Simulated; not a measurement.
# Sn4P4Li3Sb3, r2SCAN: a self-consistent calculation at fixed positions

Program: an electronic-structure code (development build), plane waves with its own PAW datasets. The cell is a stack of two films. It was generated, and needn't be a real material.

## Input

Lengths are in Å, energies in eV and positions fractional. Keys for the starting density, mixing and convergence are left out.

```yaml
crystal:
  lattice:
    - [3.965706, 0.071283, -0.206535]
    - [-1.921908, -3.621949, 0.134344]
    - [-1.215114, -0.252033, 21.85315]
  atoms:
    - { symbol: Sn, position: [0.009294, 0.880641, 0.044558] }
    - { symbol: Sn, position: [0.305663, 0.441516, 0.179567] }
    - { symbol: Sn, position: [0.621989, 0.056587, 0.326824] }
    - { symbol: Sn, position: [0.92292, 0.647525, 0.468525] }
    - { symbol: P, position: [0.727262, 0.257286, 0.094958] }
    - { symbol: P, position: [0.023578, 0.848698, 0.241813] }
    - { symbol: P, position: [0.286629, 0.453004, 0.386029] }
    - { symbol: P, position: [0.620788, 0.031398, 0.524724] }
    - { symbol: Li, position: [0.557969, 0.519022, 0.680081] }
    - { symbol: Li, position: [0.256331, 0.858871, 0.817756] }
    - { symbol: Li, position: [0.030057, 0.251461, 0.961926] }
    - { symbol: Sb, position: [0.173127, 0.873752, 0.619529] }
    - { symbol: Sb, position: [0.897531, 0.228017, 0.746243] }
    - { symbol: Sb, position: [0.603904, 0.561944, 0.886597] }
kpoints:
  mp_grid: { grid: [5, 5, 1], shift: [0.5, 0.5, 0.0] }
magnetization:
  spin_polarized: false
scf:
  occupations: { method: fermi_dirac }
  lower_state_search: "off"
hamiltonian:
  pseudopotentials: { kind: paw }
  xc: r2scan
total_charge: -2
basis:
  ecutwfc: 500
```

## Result

- Free energy: -47284.9608 eV per cell, -3377.4972 eV per atom (its zero depends on the PAW datasets)
- Energy extrapolated to zero smearing: -47284.8582 eV per cell
- Valence electrons: 132
- k-points at the start of the run: 13
- Spin: not polarised

Electrons near each atom are the smooth valence density's integral over a sphere (radii in Å: Sn 1.40, P 1.39, Li 1.40, Sb 1.40). The spheres may overlap, only waves up to 11 Å⁻¹ are summed, and the values aren't ionic charges.

| Atom | Electrons |
|---|---|
| Sn 1 | 12.46 |
| Sn 2 | 12.34 |
| Sn 3 | 12.33 |
| Sn 4 | 12.34 |
| P 5 | 4.68 |
| P 6 | 4.57 |
| P 7 | 4.62 |
| P 8 | 4.54 |
| Li 9 | 3.10 |
| Li 10 | 2.90 |
| Li 11 | 2.98 |
| Sb 12 | 13.10 |
| Sb 13 | 13.14 |
| Sb 14 | 13.15 |

Long-wave Fourier components of the smooth valence density, as its integral over the cell times exp(-iG·r), in electrons:

| h k l | d, Å | Re | Im |
|---|---|---|---|
| 0 0 1 | 21.757 | -2.13 | -0.67 |
| 0 0 2 | 10.879 | -2.73 | -2.39 |
| 0 0 3 | 7.253 | -0.52 | -4.57 |
| 0 0 4 | 5.439 | -4.13 | 0.59 |
| 0 0 5 | 4.351 | -5.76 | -5.30 |
| 0 0 6 | 3.626 | 3.00 | -5.24 |
| 0 1 0 | 3.586 | 0.98 | 6.33 |
| 0 1 1 | 3.550 | -8.12 | -6.22 |
| 0 1 -1 | 3.528 | -6.14 | -4.79 |
| 1 -1 -1 | 3.471 | 16.5 | 7.30 |
| 1 0 -1 | 3.463 | 2.60 | -6.94 |
| 1 0 0 | 3.460 | 11.8 | 4.32 |
| 1 -1 0 | 3.458 | 3.05 | -7.45 |
| 0 1 2 | 3.426 | 1.71 | 11.8 |

This state isn't known to be the ground state.
